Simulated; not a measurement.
# P4La2, r2SCAN: a self-consistent calculation at fixed positions

Program: an electronic-structure code (development build), plane waves with its own PAW datasets. The cell is a known structure type with other elements put in, then strained and with its atoms displaced. It was generated, and needn't be a real material.

## Input

Lengths are in Å, energies in eV and positions fractional. Keys for the starting density, mixing and convergence are left out.

```yaml
crystal:
  lattice:
    - [3.486938, -0.022287, 0.004901]
    - [1.782763, -6.089751, 0.137711]
    - [-0.007701, 0.120552, -5.504549]
  atoms:
    - { symbol: P, position: [0.47685, 0.15288, 0.894905] }
    - { symbol: P, position: [0.512158, 0.874926, 0.367985] }
    - { symbol: P, position: [0.245667, 0.434614, 0.209641] }
    - { symbol: P, position: [0.71662, 0.605907, 0.680868] }
    - { symbol: La, position: [0.074833, 0.844266, 0.014157] }
    - { symbol: La, position: [0.908526, 0.194635, 0.518192] }
kpoints:
  mp_grid: { grid: [5, 3, 3], shift: [0.5, 0.5, 0.0] }
magnetization:
  spin_polarized: false
scf:
  occupations: { method: fermi_dirac }
  lower_state_search: "off"
hamiltonian:
  pseudopotentials: { kind: paw }
  xc: r2scan
basis:
  ecutwfc: 500
```

## Result

- Free energy: -15566.0719 eV per cell, -2594.3453 eV per atom (its zero depends on the PAW datasets)
- Energy extrapolated to zero smearing: -15566.0079 eV per cell
- Valence electrons: 42
- k-points at the start of the run: 23
- Spin: not polarised

Electrons near each atom are the smooth valence density's integral over a sphere (radii in Å: P 1.39, La 1.40). The spheres may overlap, only waves up to 11 Å⁻¹ are summed, and the values aren't ionic charges.

| Atom | Electrons |
|---|---|
| P 1 | 4.86 |
| P 2 | 4.90 |
| P 3 | 4.43 |
| P 4 | 4.48 |
| La 5 | 8.69 |
| La 6 | 8.63 |

Long-wave Fourier components of the smooth valence density, as its integral over the cell times exp(-iG·r), in electrons:

| h k l | d, Å | Re | Im |
|---|---|---|---|
| 0 1 0 | 6.074 | 5.84 | -0.49 |
| 0 0 1 | 5.500 | -0.16 | -0.50 |
| 0 1 -1 | 4.170 | 0.15 | 6.80 |
| 0 1 1 | 3.990 | 2.98 | 6.36 |
| 1 1 0 | 3.363 | 2.90 | -0.39 |
| 1 0 0 | 3.340 | 3.42 | 0.24 |
| 0 2 0 | 3.037 | -3.59 | 0.86 |
| 1 1 -1 | 2.888 | -1.21 | 6.42 |
| 1 0 1 | 2.868 | -2.99 | -4.97 |
| 1 1 1 | 2.851 | 1.89 | 6.82 |
| 1 0 -1 | 2.843 | 3.26 | -4.74 |
| 0 0 2 | 2.750 | 4.81 | -0.11 |
| 0 2 -1 | 2.710 | -3.78 | 5.04 |
| 1 2 0 | 2.659 | 1.52 | -0.14 |

This state isn't known to be the ground state.
